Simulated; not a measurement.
# O6Ge2Cu2, HSE06: a self-consistent calculation at fixed positions

Program: an electronic-structure code (development build), plane waves with its own PAW datasets. The cell is strained, with displaced atoms. It was generated, and needn't be a real material.

## Input

Lengths are in Å, energies in eV and positions fractional. Keys for the starting density, mixing and convergence are left out.

```yaml
crystal:
  lattice:
    - [4.737826, 0.031396, 0.003955]
    - [0.055286, 8.333956, -0.010032]
    - [0.002418, -0.003483, 2.868612]
  atoms:
    - { symbol: O, position: [0.879319, 0.24685, 0.998593] }
    - { symbol: O, position: [0.118277, 0.749206, 0.014364] }
    - { symbol: O, position: [0.277607, 0.081287, 0.48346] }
    - { symbol: O, position: [0.710468, 0.924214, 0.51027] }
    - { symbol: O, position: [0.289743, 0.417486, 0.514067] }
    - { symbol: O, position: [0.716836, 0.582017, 0.512305] }
    - { symbol: Ge, position: [0.057388, 0.246736, 0.497325] }
    - { symbol: Ge, position: [0.936098, 0.74946, 0.49432] }
    - { symbol: Cu, position: [0.505308, 0.996758, 0.996029] }
    - { symbol: Cu, position: [0.489057, 0.494672, 0.997748] }
kpoints:
  mp_grid: { grid: [2, 1, 4], shift: [0, 0, 0] }
magnetization:
  spin_polarized: false
scf:
  occupations: { method: fermi_dirac }
hamiltonian:
  pseudopotentials: { kind: paw }
  xc: hse06
basis:
  ecutwfc: 420
```

## Result

The hybrid ran on the mesh above. Its free energy and density were then corrected to a 4×2×6 mesh, by adding the change that a PBE run showed between the two meshes.

- Free energy: -25238.3701 eV per cell, -2523.8370 eV per atom (its zero depends on the PAW datasets)
- Valence electrons: 102
- k-points at the start of the run: 6
- Spin: not polarised

Electrons near each atom are the smooth valence density's integral over a sphere (radii in Å: O 0.95, Ge 1.40, Cu 1.40). The spheres may overlap, only waves up to 11 Å⁻¹ are summed, and the values aren't ionic charges.

| Atom | Electrons |
|---|---|
| O 1 | 6.01 |
| O 2 | 6.00 |
| O 3 | 5.85 |
| O 4 | 5.83 |
| O 5 | 5.82 |
| O 6 | 5.81 |
| Ge 7 | 15.58 |
| Ge 8 | 15.46 |
| Cu 9 | 19.54 |
| Cu 10 | 19.43 |

Long-wave Fourier components of the smooth valence density, as the integral over the cell of the density times exp(-iG·r), in electrons:

| h k l | d, Å | Re | Im |
|---|---|---|---|
| 0 1 0 | 8.333 | 0.44 | -0.43 |
| 1 0 0 | 4.737 | -8.99 | -0.14 |
| 0 2 0 | 4.167 | 11.2 | 0.74 |
| 1 1 0 | 4.142 | -10.7 | 1.64 |
| 1 -1 0 | 4.095 | 11.3 | 1.51 |
| 1 2 0 | 3.150 | -56.0 | -3.28 |
| 1 -2 0 | 3.108 | -56.1 | 1.93 |
| 0 0 1 | 2.869 | 1.29 | 0.26 |
| 0 3 0 | 2.778 | -0.02 | -0.61 |
| 0 1 -1 | 2.714 | -0.47 | 0.53 |
| 0 1 1 | 2.710 | 0.09 | -0.67 |
| 1 0 1 | 2.456 | -33.6 | -2.01 |
| 1 0 -1 | 2.452 | -32.0 | 0.59 |
| 1 3 0 | 2.410 | -14.5 | 2.17 |

This state isn't known to be the ground state.
